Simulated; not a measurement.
# BiCeO6Li6, a composed functional: a self-consistent calculation at fixed positions

Program: an electronic-structure code (development build), plane waves with its own PAW datasets. The cell is a known structure type with other elements put in, at an estimated volume. It was generated, and needn't be a real material.

## Input

Lengths are in Å, energies in eV and positions fractional. Keys for the starting density, mixing and convergence are left out.

```yaml
crystal:
  lattice:
    - [4.18463111, 2.41599781, 2.41782796]
    - [-4.18463111, 2.41599781, 2.41782796]
    - [0.0, -4.83199662, 2.41782796]
  atoms:
    - { symbol: Bi, position: [0.0, 0.0, 0.0] }
    - { symbol: Ce, position: [0.5, 0.5, 0.5] }
    - { symbol: O, position: [0.2781, 0.9103, 0.2781] }
    - { symbol: O, position: [0.2781, 0.2781, 0.9103] }
    - { symbol: O, position: [0.9103, 0.2781, 0.2781] }
    - { symbol: O, position: [0.7219, 0.0897, 0.7219] }
    - { symbol: O, position: [0.0897, 0.7219, 0.7219] }
    - { symbol: O, position: [0.7219, 0.7219, 0.0897] }
    - { symbol: Li, position: [0.6549, 0.3451, 0.0] }
    - { symbol: Li, position: [0.0, 0.6549, 0.3451] }
    - { symbol: Li, position: [0.3451, 0.0, 0.6549] }
    - { symbol: Li, position: [0.3451, 0.6549, 0.0] }
    - { symbol: Li, position: [0.0, 0.3451, 0.6549] }
    - { symbol: Li, position: [0.6549, 0.0, 0.3451] }
kpoints:
  mp_grid: { grid: [4, 4, 4], shift: [0.0, 0.0, 0.0] }
magnetization:
  spin_polarized: false
scf:
  occupations: { method: fermi_dirac }
  lower_state_search: "off"
hamiltonian:
  pseudopotentials: { kind: paw }
  xc: { exchange: { slater: 0.79, pbe: 0.21 }, correlation: pbe }
basis:
  ecutwfc: 420
```

## Result

- Free energy: -22975.0052 eV per cell, -1641.0718 eV per atom (its zero depends on the PAW datasets)
- Energy extrapolated to zero smearing: -22974.7998 eV per cell
- Valence electrons: 81
- k-points at the start of the run: 13
- Spin: not polarised

Electrons near each atom are the smooth valence density's integral over a sphere (radii in Å: Bi 1.40, Ce 1.40, O 0.95, Li 1.40). The spheres may overlap, only waves up to 11 Å⁻¹ are summed, and the values aren't ionic charges.

| Atom | Electrons |
|---|---|
| Bi 1 | 13.40 |
| Ce 2 | 9.25 |
| O 3 | 5.65 |
| O 4 | 5.65 |
| O 5 | 5.65 |
| O 6 | 5.65 |
| O 7 | 5.65 |
| O 8 | 5.65 |
| Li 9 | 3.98 |
| Li 10 | 3.98 |
| Li 11 | 3.98 |
| Li 12 | 3.98 |
| Li 13 | 3.98 |
| Li 14 | 3.98 |

Long-wave Fourier components of the smooth valence density, as its integral over the cell times exp(-iG·r), in electrons:

| h k l | d, Å | Re | Im |
|---|---|---|---|
| 1 0 0 | 5.127 | 8.21 | 0.00 |
| 0 0 1 | 5.127 | 8.21 | 0.00 |
| 0 1 0 | 5.127 | 8.21 | 0.00 |
| 1 -1 0 | 4.185 | 6.90 | 0.00 |
| 0 1 -1 | 4.185 | 6.90 | 0.00 |
| 1 0 -1 | 4.185 | 6.90 | 0.00 |
| 0 1 1 | 3.243 | 11.5 | 0.00 |
| 1 0 1 | 3.243 | 11.5 | 0.00 |
| 1 1 0 | 3.243 | 11.5 | 0.00 |
| 1 1 -1 | 3.242 | 14.7 | 0.00 |
| 1 -1 1 | 3.242 | 14.7 | 0.00 |
| 1 -1 -1 | 3.242 | 14.7 | 0.00 |
| 2 0 0 | 2.563 | -0.55 | 0.00 |
| 0 0 2 | 2.563 | -0.55 | 0.00 |

This state isn't known to be the ground state.
